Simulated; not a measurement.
# Zr2F2Ga2, PBE: a self-consistent calculation at fixed positions

Program: an electronic-structure code (development build), plane waves with its own PAW datasets. The cell is a known structure type with other elements put in, at an estimated volume. It was generated, and needn't be a real material.

## Input

Lengths are in Å, energies in eV and positions fractional. Keys for the starting density, mixing and convergence are left out.

```yaml
crystal:
  lattice:
    - [0.0, 3.591931, 0.0]
    - [3.591931, 0.0, 0.0]
    - [1.795965, 1.795965, -7.009038]
  atoms:
    - { symbol: Zr, position: [0.32097, 0.32097, 0.35806] }
    - { symbol: Zr, position: [0.67903, 0.67903, 0.64194] }
    - { symbol: F, position: [0.5, 0.0, 0.0] }
    - { symbol: F, position: [0.0, 0.5, 0.0] }
    - { symbol: Ga, position: [0.13029, 0.13029, 0.73942] }
    - { symbol: Ga, position: [0.86971, 0.86971, 0.26058] }
kpoints:
  mp_grid: { grid: [5, 5, 3], shift: [0.5, 0.5, 0.0] }
magnetization:
  spin_polarized: false
scf:
  occupations: { method: fermi_dirac }
  lower_state_search: "off"
hamiltonian:
  pseudopotentials: { kind: paw }
  xc: pbe
basis:
  ecutwfc: 420
```

## Result

- Free energy: -17548.7775 eV per cell, -2924.7962 eV per atom (its zero depends on the PAW datasets)
- Energy extrapolated to zero smearing: -17548.7183 eV per cell
- Valence electrons: 64
- k-points at the start of the run: 24
- Spin: not polarised

Electrons near each atom are the smooth valence density's integral over a sphere (radii in Å: Zr 1.40, F 0.96, Ga 1.40). The spheres may overlap, only waves up to 11 Å⁻¹ are summed, and the values aren't ionic charges.

| Atom | Electrons |
|---|---|
| Zr 1 | 10.23 |
| Zr 2 | 10.23 |
| F 3 | 6.60 |
| F 4 | 6.60 |
| Ga 5 | 12.22 |
| Ga 6 | 12.22 |

Long-wave Fourier components of the smooth valence density, as its integral over the cell times exp(-iG·r), in electrons:

| h k l | d, Å | Re | Im |
|---|---|---|---|
| 0 0 1 | 7.009 | -1.23 | 0.00 |
| 0 0 2 | 3.505 | -10.4 | 0.00 |
| 0 1 0 | 3.479 | 7.39 | 0.00 |
| 0 1 1 | 3.479 | 7.39 | 0.00 |
| 1 0 0 | 3.479 | 7.39 | 0.00 |
| 1 0 1 | 3.479 | 7.39 | 0.00 |
| 0 1 2 | 2.848 | -2.97 | 0.00 |
| 0 1 -1 | 2.848 | -2.97 | 0.00 |
| 1 0 2 | 2.848 | -2.97 | 0.00 |
| 1 0 -1 | 2.848 | -2.97 | 0.00 |
| 1 1 1 | 2.540 | 15.7 | 0.00 |
| 1 -1 0 | 2.540 | 15.7 | 0.00 |
| 1 1 0 | 2.388 | -15.9 | 0.00 |
| 1 1 2 | 2.388 | -15.9 | 0.00 |

This state isn't known to be the ground state.
